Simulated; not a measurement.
# O8YCu4Ba2, r2SCAN: a self-consistent calculation at fixed positions

Program: an electronic-structure code (development build), plane waves with its own PAW datasets. The cell is strained, with displaced atoms. It was generated, and needn't be a real material.

## Input

Lengths are in Å, energies in eV and positions fractional. Keys for the starting density, mixing and convergence are left out.

```yaml
crystal:
  lattice:
    - [-3.912467, -0.001937, 0.001526]
    - [-0.001952, -3.939085, 0.00321]
    - [-0.00443, 1.958258, 13.829709]
  atoms:
    - { symbol: O, position: [0.978252, 0.140975, 0.292073] }
    - { symbol: O, position: [0.016267, 0.861774, 0.712539] }
    - { symbol: O, position: [0.986237, 0.726605, 0.438269] }
    - { symbol: O, position: [0.999604, 0.297796, 0.564758] }
    - { symbol: "Y", position: [0.489809, 0.503412, 0.997991] }
    - { symbol: Cu, position: [0.000917, 0.058566, 0.124512] }
    - { symbol: Cu, position: [0.01121, 0.932284, 0.873684] }
    - { symbol: O, position: [0.512954, 0.068064, 0.102455] }
    - { symbol: O, position: [0.479793, 0.95162, 0.892738] }
    - { symbol: Ba, position: [0.492802, 0.622827, 0.269988] }
    - { symbol: Ba, position: [0.499263, 0.378136, 0.73186] }
    - { symbol: O, position: [0.996627, 0.559458, 0.107756] }
    - { symbol: O, position: [0.991901, 0.447985, 0.895452] }
    - { symbol: Cu, position: [0.012266, 0.209623, 0.428954] }
    - { symbol: Cu, position: [0.987966, 0.774023, 0.577225] }
kpoints:
  mp_grid: { grid: [5, 5, 2], shift: [0.5, 0.0, 0.0] }
magnetization:
  spin_polarized: false
scf:
  occupations: { method: gaussian, width: 0.0746 }
  lower_state_search: "off"
hamiltonian:
  pseudopotentials: { kind: paw }
  xc: r2scan
basis:
  ecutwfc: 500
```

## Result

- Free energy: -46869.2579 eV per cell, -3124.6172 eV per atom (its zero depends on the PAW datasets)
- Energy extrapolated to zero smearing: -46869.2467 eV per cell
- Valence electrons: 155
- k-points at the start of the run: 26
- Spin: not polarised

Electrons near each atom are the smooth valence density's integral over a sphere (radii in Å: O 0.95, Y 1.40, Cu 1.40, Ba 1.40). The spheres may overlap, only waves up to 11 Å⁻¹ are summed, and the values aren't ionic charges.

| Atom | Electrons |
|---|---|
| O 1 | 5.63 |
| O 2 | 5.65 |
| O 3 | 5.63 |
| O 4 | 5.66 |
| Y 5 | 8.79 |
| Cu 6 | 18.93 |
| Cu 7 | 19.03 |
| O 8 | 5.69 |
| O 9 | 5.71 |
| Ba 10 | 7.36 |
| Ba 11 | 7.36 |
| O 12 | 5.69 |
| O 13 | 5.70 |
| Cu 14 | 19.12 |
| Cu 15 | 19.16 |

Long-wave Fourier components of the smooth valence density, as its integral over the cell times exp(-iG·r), in electrons:

| h k l | d, Å | Re | Im |
|---|---|---|---|
| 0 0 1 | 13.831 | 6.06 | 1.13 |
| 0 0 2 | 6.916 | 18.4 | -0.24 |
| 0 0 3 | 4.610 | -23.0 | -0.12 |
| 1 0 0 | 3.913 | 67.2 | -1.15 |
| 0 1 0 | 3.901 | 26.0 | 1.10 |
| 0 1 -1 | 3.899 | 29.2 | 1.00 |
| 1 0 1 | 3.765 | -21.6 | -1.04 |
| 1 0 -1 | 3.764 | -24.4 | -2.06 |
| 0 1 1 | 3.624 | -10.0 | -0.57 |
| 0 1 -2 | 3.620 | -10.8 | -2.32 |
| 0 0 4 | 3.458 | -37.6 | -0.36 |
| 1 0 2 | 3.406 | 21.0 | -1.00 |
| 1 0 -2 | 3.404 | 15.3 | 0.98 |
| 0 1 2 | 3.211 | 3.95 | 0.62 |

This state isn't known to be the ground state.
